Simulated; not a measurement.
# Pd3Gd, r2SCAN +U with spin-orbit coupling: a self-consistent calculation at fixed positions

Program: an electronic-structure code (development build), plane waves with its own PAW datasets. The cell is strained, with displaced atoms. It was generated, and needn't be a real material.

## Input

Lengths are in Å, energies in eV and positions fractional. Keys for the starting density, mixing and convergence are left out.

```yaml
crystal:
  lattice:
    - [4.12902, 0.000141, 0.000151]
    - [0.000141, 4.128868, 0.000127]
    - [0.000151, 0.000127, 4.128835]
  atoms:
    - { symbol: Pd, position: [0.002608, 0.524472, 0.512885] }
    - { symbol: Pd, position: [0.535744, 0.041561, 0.521134] }
    - { symbol: Pd, position: [0.53584, 0.504209, 0.041223] }
    - { symbol: Gd, position: [0.981299, 0.008041, 0.025106] }
kpoints:
  mp_grid: { grid: [4, 4, 4], shift: [0.5, 0.5, 0.5] }
magnetization:
  noncollinear: true
  spin_orbit: true
scf:
  occupations: { method: methfessel_paxton, width: 0.2511 }
hamiltonian:
  pseudopotentials: { kind: paw_fr }
  xc: r2scan
  hubbard:
    projectors: all-electron-ortho-atomic
    sites: [{ species: Gd, l: f, u: 5.35, j: 0.31 }]
basis:
  ecutwfc: 500
```

## Result

- Free energy: -30256.9433 eV per cell, -7564.2358 eV per atom (its zero depends on the PAW datasets)
- Energy extrapolated to zero smearing: -30256.9370 eV per cell
- Valence electrons: 72
- k-points at the start of the run: 32
- Spin: spinor wavefunctions, with every site's spin moment under 0.01 μB

Electrons near each atom are the smooth valence density's integral over a sphere (radii in Å: Pd 1.40, Gd 1.40). The spheres may overlap, only waves up to 11 Å⁻¹ are summed, and the values aren't ionic charges.

| Atom | Electrons |
|---|---|
| Pd 1 | 17.37 |
| Pd 2 | 17.38 |
| Pd 3 | 17.38 |
| Gd 4 | 16.06 |

Eigenvalues of the Hubbard occupation matrices (spin and orbital together):

- Gd 4 4f: 0.00 0.00 0.00 0.00 0.01 0.01 0.78 0.78 0.99 0.99 0.99 0.99 0.99 0.99

Long-wave Fourier components of the smooth valence density, as its integral over the cell times exp(-iG·r), in electrons:

| h k l | d, Å | Re | Im |
|---|---|---|---|
| 1 0 0 | 4.129 | -0.46 | 7.69 |
| 0 1 0 | 4.129 | -1.42 | -1.77 |
| 0 0 1 | 4.129 | -1.56 | -2.67 |
| 1 1 0 | 2.920 | 0.00 | 5.13 |
| 1 0 1 | 2.920 | -0.47 | 2.02 |
| 0 1 1 | 2.920 | -0.32 | 2.81 |
| 1 -1 0 | 2.920 | -1.37 | -2.51 |
| 1 0 -1 | 2.920 | -1.52 | 0.65 |
| 0 1 -1 | 2.919 | -0.80 | -0.91 |
| 1 1 1 | 2.384 | 33.2 | -13.1 |
| 1 -1 1 | 2.384 | 35.5 | -4.44 |
| 1 1 -1 | 2.384 | 35.7 | -2.16 |
| 1 -1 -1 | 2.384 | 35.7 | 6.83 |
| 2 0 0 | 2.064 | 28.5 | -5.40 |

A later search on this cell and these settings reached a state 2201 meV per atom lower, so the state above isn't the ground state.
